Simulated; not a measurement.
# CeBAl2Ru2, PBE: a self-consistent calculation at fixed positions

Program: an electronic-structure code (development build), plane waves with its own PAW datasets. The cell is a known structure type with other elements put in, at an estimated volume. It was generated, and needn't be a real material.

## Input

Lengths are in Å, energies in eV and positions fractional. Keys for the starting density, mixing and convergence are left out.

```yaml
crystal:
  lattice:
    - [4.164792, 0.0, 0.0]
    - [0.0, 4.164792, 0.0]
    - [0.0, 0.0, 5.599843]
  atoms:
    - { symbol: Ce, position: [0.0, 0.0, 0.5] }
    - { symbol: B, position: [0.0, 0.0, 0.0] }
    - { symbol: Al, position: [0.5, 0.5, 0.2537] }
    - { symbol: Al, position: [0.5, 0.5, 0.7463] }
    - { symbol: Ru, position: [0.0, 0.5, 0.0] }
    - { symbol: Ru, position: [0.5, 0.0, 0.0] }
kpoints:
  mp_grid: { grid: [4, 4, 3], shift: [0.5, 0.5, 0.5] }
magnetization:
  spin_polarized: false
scf:
  occupations: { method: fermi_dirac }
  lower_state_search: "off"
hamiltonian:
  pseudopotentials: { kind: paw }
  xc: pbe
basis:
  ecutwfc: 420
```

## Result

- Free energy: -19567.5390 eV per cell, -3261.2565 eV per atom (its zero depends on the PAW datasets)
- Energy extrapolated to zero smearing: -19567.4163 eV per cell
- Valence electrons: 53
- k-points at the start of the run: 6
- Spin: not polarised

Electrons near each atom are the smooth valence density's integral over a sphere (radii in Å: Ce 1.40, B 1.15, Al 1.40, Ru 1.40). The spheres may overlap, only waves up to 11 Å⁻¹ are summed, and the values aren't ionic charges.

| Atom | Electrons |
|---|---|
| Ce 1 | 9.31 |
| B 2 | 3.21 |
| Al 3 | 2.47 |
| Al 4 | 2.47 |
| Ru 5 | 15.54 |
| Ru 6 | 15.54 |

Long-wave Fourier components of the smooth valence density, as its integral over the cell times exp(-iG·r), in electrons:

| h k l | d, Å | Re | Im |
|---|---|---|---|
| 0 0 1 | 5.600 | 20.9 | 0.00 |
| 0 1 0 | 4.165 | 6.40 | 0.00 |
| 1 0 0 | 4.165 | 6.40 | 0.00 |
| 0 1 1 | 3.342 | -3.77 | 0.00 |
| 0 1 -1 | 3.342 | -3.77 | 0.00 |
| 1 0 1 | 3.342 | -3.77 | 0.00 |
| 1 0 -1 | 3.342 | -3.77 | 0.00 |
| 1 1 0 | 2.945 | -12.4 | 0.00 |
| 1 -1 0 | 2.945 | -12.4 | 0.00 |
| 0 0 2 | 2.800 | 22.4 | 0.00 |
| 1 1 1 | 2.607 | -19.0 | 0.00 |
| 1 1 -1 | 2.607 | -19.0 | 0.00 |
| 1 -1 1 | 2.607 | -19.0 | 0.00 |
| 1 -1 -1 | 2.607 | -19.0 | 0.00 |

This state isn't known to be the ground state.
